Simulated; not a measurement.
# Ni2Br6Cs2, r2SCAN: a self-consistent calculation at fixed positions

Program: an electronic-structure code (development build), plane waves with its own PAW datasets. The cell is a known structure type with other elements put in, at an estimated volume. It was generated, and needn't be a real material. It carries a charge of +1 e.

## Input

Lengths are in Å, energies in eV and positions fractional. Keys for the starting density, mixing and convergence are left out.

```yaml
crystal:
  lattice:
    - [0.0, 7.566515, 0.0]
    - [7.566515, 0.0, 0.0]
    - [3.783257, 3.783257, -5.513545]
  atoms:
    - { symbol: Ni, position: [0.0, 0.0, 0.0] }
    - { symbol: Ni, position: [0.5, 0.5, 0.0] }
    - { symbol: Br, position: [0.222, 0.222, 0.0] }
    - { symbol: Br, position: [0.222, 0.778, 0.0] }
    - { symbol: Br, position: [0.778, 0.778, 0.0] }
    - { symbol: Br, position: [0.778, 0.222, 0.0] }
    - { symbol: Br, position: [0.7122, 0.7122, 0.5756] }
    - { symbol: Br, position: [0.2878, 0.2878, 0.4244] }
    - { symbol: Cs, position: [0.75, 0.25, 0.5] }
    - { symbol: Cs, position: [0.25, 0.75, 0.5] }
kpoints:
  mp_grid: { grid: [3, 3, 3], shift: [0.0, 0.0, 0.5] }
magnetization:
  spin_polarized: false
scf:
  occupations: { method: fermi_dirac }
  lower_state_search: "off"
hamiltonian:
  pseudopotentials: { kind: paw }
  xc: r2scan
total_charge: 1
basis:
  ecutwfc: 500
```

## Result

- Free energy: -39833.0349 eV per cell, -3983.3035 eV per atom (its zero depends on the PAW datasets)
- Energy extrapolated to zero smearing: -39832.8110 eV per cell
- Valence electrons: 95
- k-points at the start of the run: 6
- Spin: not polarised

Electrons near each atom are the smooth valence density's integral over a sphere (radii in Å: Ni 1.38, Br 1.40, Cs 1.40). The spheres may overlap, only waves up to 11 Å⁻¹ are summed, and the values aren't ionic charges.

| Atom | Electrons |
|---|---|
| Ni 1 | 17.40 |
| Ni 2 | 17.10 |
| Br 3 | 6.02 |
| Br 4 | 6.02 |
| Br 5 | 6.02 |
| Br 6 | 6.02 |
| Br 7 | 6.03 |
| Br 8 | 6.03 |
| Cs 9 | 6.66 |
| Cs 10 | 6.66 |

Long-wave Fourier components of the smooth valence density, as the integral over the cell of the density times exp(-iG·r), in electrons:

| h k l | d, Å | Re | Im |
|---|---|---|---|
| 0 1 0 | 6.239 | 1.33 | 0.00 |
| 0 1 1 | 6.239 | 1.33 | 0.00 |
| 1 0 0 | 6.239 | 1.33 | 0.00 |
| 1 0 1 | 6.239 | 1.33 | 0.00 |
| 0 0 1 | 5.513 | 31.9 | 0.00 |
| 1 1 1 | 5.350 | 31.2 | 0.00 |
| 1 -1 0 | 5.350 | 31.2 | 0.00 |
| 1 1 2 | 3.840 | 31.7 | 0.00 |
| 1 1 0 | 3.840 | 31.7 | 0.00 |
| 1 -1 1 | 3.840 | 31.7 | 0.00 |
| 1 -1 -1 | 3.840 | 31.7 | 0.00 |
| 0 2 1 | 3.783 | 31.1 | 0.00 |
| 2 0 1 | 3.783 | 31.1 | 0.00 |
| 0 1 2 | 3.306 | 6.91 | 0.00 |

This state isn't known to be the ground state. Spin polarisation was switched off, and a magnetic state may lie much lower.
